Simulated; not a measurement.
# Gd4Ir8, PBE: a self-consistent calculation at fixed positions

Program: an electronic-structure code (development build), plane waves with its own PAW datasets. The cell matches entry 2310173 of the Crystallography Open Database, at 1.008 times its volume per atom.

## Input

Lengths are in Å, energies in eV and positions fractional. Keys for the starting density, mixing and convergence are left out.

```yaml
crystal:
  lattice:
    - [0.0, 3.78529382, 3.78529382]
    - [3.78529382, 0.0, 3.78529382]
    - [7.57058764, 7.57058764, 0.0]
  atoms:
    - { symbol: Gd, position: [0.0, 0.0, 0.0], spin: 7.0 }
    - { symbol: Gd, position: [0.0, 0.0, 0.5], spin: 7.0 }
    - { symbol: Gd, position: [0.25, 0.25, 0.125], spin: 7.0 }
    - { symbol: Gd, position: [0.25, 0.25, 0.625], spin: 7.0 }
    - { symbol: Ir, position: [0.625, 0.625, 0.3125], spin: 1.0 }
    - { symbol: Ir, position: [0.625, 0.625, 0.8125], spin: 1.0 }
    - { symbol: Ir, position: [0.125, 0.625, 0.3125], spin: 1.0 }
    - { symbol: Ir, position: [0.125, 0.625, 0.8125], spin: 1.0 }
    - { symbol: Ir, position: [0.625, 0.625, 0.0625], spin: 1.0 }
    - { symbol: Ir, position: [0.625, 0.625, 0.5625], spin: 1.0 }
    - { symbol: Ir, position: [0.625, 0.125, 0.3125], spin: 1.0 }
    - { symbol: Ir, position: [0.625, 0.125, 0.8125], spin: 1.0 }
kpoints:
  mp_grid: { grid: [4, 4, 2], shift: [0.0, 0.0, 0.5] }
magnetization:
  spin_polarized: true
scf:
  occupations: { method: fermi_dirac }
hamiltonian:
  pseudopotentials: { kind: paw }
  xc: pbe
basis:
  ecutwfc: 420
```

## Result

- Free energy: -132820.8133 eV per cell, -11068.4011 eV per atom (its zero depends on the PAW datasets)
- Energy extrapolated to zero smearing: -132820.6849 eV per cell
- Valence electrons: 208
- k-points at the start of the run: 5
- Spin: collinear

Electrons near each atom are the smooth valence density's integral over a sphere (radii in Å: Gd 1.40, Ir 1.40). The spheres may overlap, only waves up to 11 Å⁻¹ are summed, and the values aren't ionic charges. The spin moments are the program's own, from other spheres that don't overlap.

| Atom | Electrons | Spin moment, μB |
|---|---|---|
| Gd 1 | 15.83 | 6.98 |
| Gd 2 | 15.83 | 6.98 |
| Gd 3 | 15.83 | 6.98 |
| Gd 4 | 15.83 | 6.98 |
| Ir 5 | 16.13 | -0.05 |
| Ir 6 | 16.13 | -0.05 |
| Ir 7 | 16.13 | -0.05 |
| Ir 8 | 16.13 | -0.05 |
| Ir 9 | 16.12 | -0.04 |
| Ir 10 | 16.12 | -0.04 |
| Ir 11 | 16.13 | -0.05 |
| Ir 12 | 16.13 | -0.05 |

Long-wave Fourier components of the smooth valence density, as its integral over the cell times exp(-iG·r), in electrons:

| h k l | d, Å | Re | Im |
|---|---|---|---|
| 0 0 2 | 4.371 | -10.1 | 10.1 |
| 0 1 0 | 4.371 | -10.0 | 10.0 |
| 1 0 0 | 4.371 | -10.0 | 10.0 |
| 1 1 2 | 4.371 | -10.0 | -10.0 |
| 0 1 -2 | 2.677 | 37.1 | 0.00 |
| 1 0 -2 | 2.677 | 37.1 | 0.00 |
| 1 1 4 | 2.677 | 37.1 | 0.00 |
| 1 2 2 | 2.677 | 37.1 | 0.00 |
| 1 -1 0 | 2.677 | 37.1 | 0.00 |
| 2 1 2 | 2.677 | 37.1 | 0.00 |
| 0 1 4 | 2.283 | 35.8 | 35.8 |
| 0 2 2 | 2.283 | 35.8 | 35.8 |
| 1 0 4 | 2.283 | 35.8 | 35.8 |
| 1 1 -2 | 2.283 | 35.8 | -35.8 |

This state isn't known to be the ground state.
